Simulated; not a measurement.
# Nd2Rb2F2, LDA with spin-orbit coupling: a self-consistent calculation at fixed positions

Program: an electronic-structure code (development build), plane waves with its own PAW datasets. The cell is a known structure type with other elements put in, at an estimated volume. It was generated, and needn't be a real material.

## Input

Lengths are in Å, energies in eV and positions fractional. Keys for the starting density, mixing and convergence are left out.

```yaml
crystal:
  lattice:
    - [4.517945, 0.0, 0.0]
    - [0.0, 4.517945, 0.0]
    - [0.0, 0.0, 7.825348]
  atoms:
    - { symbol: Nd, position: [0.25, 0.25, 0.23005], spin: 3, spin_axis: [0.0, 0.0, 1.0] }
    - { symbol: Nd, position: [0.75, 0.75, 0.76995], spin: -3, spin_axis: [0.0, 0.0, 1.0] }
    - { symbol: Rb, position: [0.25, 0.25, 0.6504] }
    - { symbol: Rb, position: [0.75, 0.75, 0.3496] }
    - { symbol: F, position: [0.75, 0.25, 0.0] }
    - { symbol: F, position: [0.25, 0.75, 0.0] }
kpoints:
  mp_grid: { grid: [4, 4, 3], shift: [0.5, 0.5, 0.0] }
magnetization:
  noncollinear: true
  spin_orbit: true
scf:
  occupations: { method: fermi_dirac }
hamiltonian:
  pseudopotentials: { kind: paw_fr }
  xc: lda
basis:
  ecutwfc: 420
```

## Result

- Free energy: -22230.7383 eV per cell, -3705.1231 eV per atom (its zero depends on the PAW datasets)
- Energy extrapolated to zero smearing: -22230.3535 eV per cell
- Valence electrons: 60
- k-points at the start of the run: 7
- Spin: spinor wavefunctions
- Total spin moment of the cell: about (0.0, 0.0, 0.0) μB

Electrons near each atom are the smooth valence density's integral over a sphere (radii in Å: Nd 1.40, Rb 1.40, F 0.96). The spheres may overlap, only waves up to 11 Å⁻¹ are summed, and the values aren't ionic charges. The spin moments are the program's own, under a smooth weight round each atom that overlaps its neighbours', so an atom can show some of a neighbour's spin and they needn't add up to the total.

| Atom | Electrons | Spin moment (x, y, z), μB |
|---|---|---|
| Nd 1 | 11.59 | 0.00, 0.00, 3.41 |
| Nd 2 | 11.59 | 0.00, 0.00, -3.41 |
| Rb 3 | 7.56 | 0.00, 0.00, -0.03 |
| Rb 4 | 7.56 | 0.00, 0.00, 0.03 |
| F 5 | 6.60 | 0.00, 0.00, 0.00 |
| F 6 | 6.60 | 0.00, 0.00, 0.00 |

Long-wave Fourier components of the smooth valence density, as its integral over the cell times exp(-iG·r), in electrons:

| h k l | d, Å | Re | Im |
|---|---|---|---|
| 0 0 1 | 7.825 | 7.31 | 0.00 |
| 0 0 2 | 3.913 | -7.93 | 0.00 |
| 0 1 1 | 3.913 | -8.40 | 0.00 |
| 0 1 -1 | 3.913 | 8.40 | 0.00 |
| 1 0 1 | 3.913 | -8.40 | 0.00 |
| 1 0 -1 | 3.913 | 8.40 | 0.00 |
| 1 1 0 | 3.195 | -11.5 | 0.00 |
| 1 -1 0 | 3.195 | 11.5 | 0.00 |
| 0 1 2 | 2.958 | -10.8 | 0.00 |
| 0 1 -2 | 2.958 | 10.8 | 0.00 |
| 1 0 2 | 2.958 | -10.8 | 0.00 |
| 1 0 -2 | 2.958 | 10.8 | 0.00 |
| 1 1 1 | 2.958 | 13.9 | 0.00 |
| 1 1 -1 | 2.958 | 13.9 | 0.00 |

This state isn't known to be the ground state. An open f shell has many self-consistent states, and a run often ends in a higher one.
